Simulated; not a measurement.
# Cs2Ni2As2, ωPBEh: a self-consistent calculation at fixed positions

Program: an electronic-structure code (development build), plane waves with its own PAW datasets. The cell is a known structure type with other elements put in, at an estimated volume. It was generated, and needn't be a real material.

## Input

Lengths are in Å, energies in eV and positions fractional. Keys for the starting density, mixing and convergence are left out.

```yaml
crystal:
  lattice:
    - [4.57, 0.0, 0.0]
    - [-2.285, 3.957737, 0.0]
    - [0.0, 0.0, 8.366057]
  atoms:
    - { symbol: Cs, position: [0.0, 0.0, 0.0] }
    - { symbol: Cs, position: [0.0, 0.0, 0.5] }
    - { symbol: Ni, position: [0.3333, 0.6667, 0.75] }
    - { symbol: Ni, position: [0.6666, 0.3333, 0.25] }
    - { symbol: As, position: [0.3333, 0.6667, 0.25] }
    - { symbol: As, position: [0.6666, 0.3333, 0.75] }
kpoints:
  mp_grid: { grid: [3, 3, 1], shift: [0, 0, 0] }
magnetization:
  spin_polarized: false
scf:
  occupations: { method: fermi_dirac }
hamiltonian:
  pseudopotentials: { kind: paw }
  xc: wpbeh
basis:
  ecutwfc: 420
```

## Result

The hybrid ran on the mesh above. Its free energy and density were then corrected to a 5×5×2 mesh, by adding the change that a PBE run showed between the two meshes.

- Free energy: -32730.6694 eV per cell, -5455.1116 eV per atom (its zero depends on the PAW datasets)
- Valence electrons: 84
- k-points at the start of the run: 4
- Spin: not polarised

Electrons near each atom are the smooth valence density's integral over a sphere (radii in Å: Cs 1.40, Ni 1.38, As 1.40). The spheres may overlap, only waves up to 11 Å⁻¹ are summed, and the values aren't ionic charges.

| Atom | Electrons |
|---|---|
| Cs 1 | 6.73 |
| Cs 2 | 6.73 |
| Ni 3 | 17.33 |
| Ni 4 | 17.33 |
| As 5 | 13.91 |
| As 6 | 13.91 |

Long-wave Fourier components of the smooth valence density, as its integral over the cell times exp(-iG·r), in electrons:

| h k l | d, Å | Re | Im |
|---|---|---|---|
| 0 0 2 | 4.183 | -45.1 | 0.00 |
| 0 1 0 | 3.958 | -17.6 | 0.00 |
| 1 0 0 | 3.958 | -17.7 | -0.01 |
| 1 -1 0 | 3.958 | -17.7 | -0.01 |
| 0 1 1 | 3.578 | -6.22 | 0.00 |
| 0 1 -1 | 3.578 | 6.22 | 0.00 |
| 1 0 1 | 3.578 | 6.22 | 0.00 |
| 1 0 -1 | 3.578 | -6.22 | 0.00 |
| 1 -1 1 | 3.578 | -6.22 | 0.00 |
| 1 -1 -1 | 3.578 | 6.22 | 0.00 |
| 0 1 2 | 2.875 | 28.5 | 0.00 |
| 0 1 -2 | 2.875 | 28.5 | 0.00 |
| 1 0 2 | 2.875 | 28.6 | 0.01 |
| 1 0 -2 | 2.875 | 28.6 | 0.01 |

This state isn't known to be the ground state.
